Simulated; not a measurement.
# PO9Sc4, r2SCAN: a self-consistent calculation at fixed positions

Program: an electronic-structure code (development build), plane waves with its own PAW datasets. The system is an isolated atom, molecule or cluster in a periodic box.

## Input

Lengths are in Å, energies in eV and positions fractional. Keys for the starting density, mixing and convergence are left out.

```yaml
crystal:
  lattice:
    - [13.79073, 0.0, 0.0]
    - [0.0, 13.79073, 0.0]
    - [0.0, 0.0, 13.79073]
  atoms:
    - { symbol: P, position: [0.5, 0.5, 0.5] }
    - { symbol: O, position: [0.410087321, 0.5, 0.436702667] }
    - { symbol: O, position: [0.589912679, 0.5, 0.436702667] }
    - { symbol: O, position: [0.5, 0.410087321, 0.563297333] }
    - { symbol: O, position: [0.5, 0.589912679, 0.563297333] }
    - { symbol: Sc, position: [0.5, 0.731733708, 0.602092473] }
    - { symbol: O, position: [0.641821029, 0.731733708, 0.640887612] }
    - { symbol: O, position: [0.358178971, 0.731733708, 0.640887612] }
    - { symbol: Sc, position: [0.731733708, 0.5, 0.397907527] }
    - { symbol: Sc, position: [0.5, 0.268266292, 0.602092473] }
    - { symbol: Sc, position: [0.268266292, 0.5, 0.397907527] }
    - { symbol: O, position: [0.268266292, 0.358178971, 0.359112388] }
    - { symbol: O, position: [0.731733708, 0.641821029, 0.359112388] }
    - { symbol: O, position: [0.731733708, 0.358178971, 0.359112388] }
kpoints:
  mp_grid: { grid: [1, 1, 1], shift: [0.0, 0.0, 0.0] }
magnetization:
  spin_polarized: false
scf:
  occupations: { method: fermi_dirac }
  lower_state_search: "off"
hamiltonian:
  pseudopotentials: { kind: paw }
  xc: r2scan
basis:
  ecutwfc: 500
```

## Result

- Free energy: -14429.3297 eV per cell, -1030.6664 eV per atom (its zero depends on the PAW datasets)
- Energy extrapolated to zero smearing: -14428.9241 eV per cell
- Valence electrons: 103
- k-points at the start of the run: 1
- Spin: not polarised

Electrons near each atom are the smooth valence density's integral over a sphere (radii in Å: P 1.39, O 0.95, Sc 1.40). The spheres may overlap, only waves up to 11 Å⁻¹ are summed, and the values aren't ionic charges.

| Atom | Electrons |
|---|---|
| P 1 | 10.16 |
| O 2 | 5.95 |
| O 3 | 5.96 |
| O 4 | 5.94 |
| O 5 | 5.96 |
| Sc 6 | 9.73 |
| O 7 | 5.41 |
| O 8 | 5.43 |
| Sc 9 | 9.72 |
| Sc 10 | 9.29 |
| Sc 11 | 9.56 |
| O 12 | 5.43 |
| O 13 | 5.41 |
| O 14 | 5.42 |

Long-wave Fourier components of the smooth valence density, as its integral over the cell times exp(-iG·r), in electrons:

| h k l | d, Å | Re | Im |
|---|---|---|---|
| 0 0 1 | 13.791 | -79.0 | -4.87 |
| 0 1 0 | 13.791 | -62.6 | 7.51 |
| 1 0 0 | 13.791 | -59.5 | 6.41 |
| 0 1 1 | 9.752 | 36.6 | 14.2 |
| 0 1 -1 | 9.752 | 64.1 | -23.5 |
| 1 0 1 | 9.752 | 53.4 | -19.2 |
| 1 0 -1 | 9.752 | 43.4 | 11.4 |
| 1 1 0 | 9.752 | 26.7 | -11.3 |
| 1 -1 0 | 9.752 | 36.7 | 3.31 |
| 1 1 1 | 7.962 | -21.2 | 10.5 |
| 1 1 -1 | 7.962 | -28.0 | 3.40 |
| 1 -1 1 | 7.962 | -40.3 | -6.28 |
| 1 -1 -1 | 7.962 | -21.3 | 2.13 |
| 0 0 2 | 6.895 | 24.3 | 5.90 |

This state isn't known to be the ground state.
